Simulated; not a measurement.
# Co2MoB4, PBE: a self-consistent calculation at fixed positions

Program: an electronic-structure code (development build), plane waves with its own PAW datasets. The cell is strained, with displaced atoms. It was generated, and needn't be a real material.

## Input

Lengths are in Å, energies in eV and positions fractional. Keys for the starting density, mixing and convergence are left out.

```yaml
crystal:
  lattice:
    - [-0.001133, 0.001875, 3.045419]
    - [3.104245, -0.000303, -0.001156]
    - [1.55207, 6.343101, -1.519382]
  atoms:
    - { symbol: Co, position: [0.220316, 0.813191, 0.387493] }
    - { symbol: Co, position: [0.844462, 0.15599, 0.627239] }
    - { symbol: Mo, position: [0.473061, 0.994874, 0.000615] }
    - { symbol: B, position: [0.377303, 0.634796, 0.753458] }
    - { symbol: B, position: [0.592344, 0.392157, 0.248471] }
    - { symbol: B, position: [0.940712, 0.584557, 0.896713] }
    - { symbol: B, position: [0.015289, 0.453588, 0.102495] }
kpoints:
  mp_grid: { grid: [6, 6, 3], shift: [0.0, 0.5, 0.0] }
magnetization:
  spin_polarized: false
scf:
  occupations: { method: fermi_dirac }
  lower_state_search: "off"
hamiltonian:
  pseudopotentials: { kind: paw }
  xc: pbe
basis:
  ecutwfc: 420
```

## Result

- Free energy: -15829.9683 eV per cell, -2261.4240 eV per atom (its zero depends on the PAW datasets)
- Energy extrapolated to zero smearing: -15829.8842 eV per cell
- Valence electrons: 60
- k-points at the start of the run: 54
- Spin: not polarised

Electrons near each atom are the smooth valence density's integral over a sphere (radii in Å: Co 1.39, Mo 1.40, B 1.15). The spheres may overlap, only waves up to 11 Å⁻¹ are summed, and the values aren't ionic charges.

| Atom | Electrons |
|---|---|
| Co 1 | 16.81 |
| Co 2 | 16.91 |
| Mo 3 | 13.57 |
| B 4 | 3.28 |
| B 5 | 3.24 |
| B 6 | 4.19 |
| B 7 | 4.13 |

Long-wave Fourier components of the smooth valence density, as its integral over the cell times exp(-iG·r), in electrons:

| h k l | d, Å | Re | Im |
|---|---|---|---|
| 0 0 1 | 6.344 | -6.82 | 1.03 |
| 0 0 2 | 3.172 | 7.75 | -0.18 |
| 0 1 0 | 3.015 | 15.0 | 1.96 |
| 0 1 1 | 3.015 | 9.42 | 1.10 |
| 1 0 0 | 2.962 | 2.45 | -3.05 |
| 1 0 -1 | 2.961 | 2.17 | -2.55 |
| 0 1 -1 | 2.503 | -14.9 | -2.82 |
| 0 1 2 | 2.502 | -13.1 | 0.11 |
| 1 0 1 | 2.473 | -23.3 | 4.41 |
| 1 0 -2 | 2.470 | -23.5 | 1.49 |
| 1 -1 -1 | 2.175 | 14.4 | -5.97 |
| 1 1 0 | 2.173 | 15.1 | -3.22 |
| 0 0 3 | 2.115 | 16.9 | -1.83 |
| 1 -1 0 | 2.058 | -17.2 | 2.80 |

This state isn't known to be the ground state.
